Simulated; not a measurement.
# Ag4Mo4As4Ni, r2SCAN: a self-consistent calculation at fixed positions

Program: an electronic-structure code (development build), plane waves with its own PAW datasets. The cell is a crystal's, with a point defect. It was generated, and needn't be a real material.

## Input

Lengths are in Å, energies in eV and positions fractional. Keys for the starting density, mixing and convergence are left out.

```yaml
crystal:
  lattice:
    - [-6.356312, 3.035637, 3.158516]
    - [3.144084, -2.893731, 6.106981]
    - [3.188026, 3.016142, 0.039235]
  atoms:
    - { symbol: Ag, position: [0.103409, 0.191004, 0.49149] }
    - { symbol: Ag, position: [0.124824, 0.732188, 0.040722] }
    - { symbol: Ag, position: [0.615248, 0.933583, 0.861179] }
    - { symbol: Ag, position: [0.611805, 0.435727, 0.233635] }
    - { symbol: Mo, position: [0.000152, 0.988815, 0.984653] }
    - { symbol: Mo, position: [0.990776, 0.462925, 0.51531] }
    - { symbol: Mo, position: [0.512355, 0.73953, 0.274799] }
    - { symbol: Mo, position: [0.502249, 0.243058, 0.734861] }
    - { symbol: As, position: [0.245355, 0.40079, 0.132972] }
    - { symbol: As, position: [0.297171, 0.866081, 0.618989] }
    - { symbol: As, position: [0.756804, 0.131543, 0.3854] }
    - { symbol: As, position: [0.754194, 0.659316, 0.860712] }
    - { symbol: Ni, position: [0.371543, 0.068896, 0.198847] }
kpoints:
  mp_grid: { grid: [3, 3, 4], shift: [0.5, 0.0, 0.5] }
magnetization:
  spin_polarized: false
scf:
  occupations: { method: fermi_dirac }
  lower_state_search: "off"
hamiltonian:
  pseudopotentials: { kind: paw }
  xc: r2scan
basis:
  ecutwfc: 500
```

## Result

- Free energy: -75573.6491 eV per cell, -5813.3576 eV per atom (its zero depends on the PAW datasets)
- Energy extrapolated to zero smearing: -75573.3456 eV per cell
- Valence electrons: 210
- k-points at the start of the run: 18
- Spin: not polarised

Electrons near each atom are the smooth valence density's integral over a sphere (radii in Å: Ag 1.40, Mo 1.40, As 1.40, Ni 1.38). The spheres may overlap, only waves up to 11 Å⁻¹ are summed, and the values aren't ionic charges.

| Atom | Electrons |
|---|---|
| Ag 1 | 18.56 |
| Ag 2 | 18.53 |
| Ag 3 | 18.69 |
| Ag 4 | 18.46 |
| Mo 5 | 12.70 |
| Mo 6 | 12.48 |
| Mo 7 | 12.58 |
| Mo 8 | 12.55 |
| As 9 | 14.05 |
| As 10 | 14.27 |
| As 11 | 14.13 |
| As 12 | 14.14 |
| Ni 13 | 17.72 |

Long-wave Fourier components of the smooth valence density, as its integral over the cell times exp(-iG·r), in electrons:

| h k l | d, Å | Re | Im |
|---|---|---|---|
| 0 1 0 | 7.351 | 19.7 | -4.17 |
| 1 0 0 | 7.211 | -14.6 | -9.94 |
| 1 -1 0 | 5.611 | -5.44 | -8.61 |
| 1 1 0 | 4.783 | -11.6 | -10.1 |
| 1 0 -1 | 4.234 | 5.20 | -7.69 |
| 0 0 1 | 4.152 | 11.1 | -20.1 |
| 1 -1 -1 | 3.813 | 13.7 | -11.6 |
| 0 2 0 | 3.676 | 0.30 | 0.66 |
| 0 1 -1 | 3.626 | 19.3 | 18.4 |
| 2 0 0 | 3.605 | 0.71 | -34.4 |
| 0 1 1 | 3.604 | -16.6 | 45.2 |
| 1 1 -1 | 3.540 | 2.98 | 48.9 |
| 1 -2 0 | 3.507 | -16.5 | 26.8 |
| 2 -1 0 | 3.461 | -2.54 | 20.3 |

This state isn't known to be the ground state.
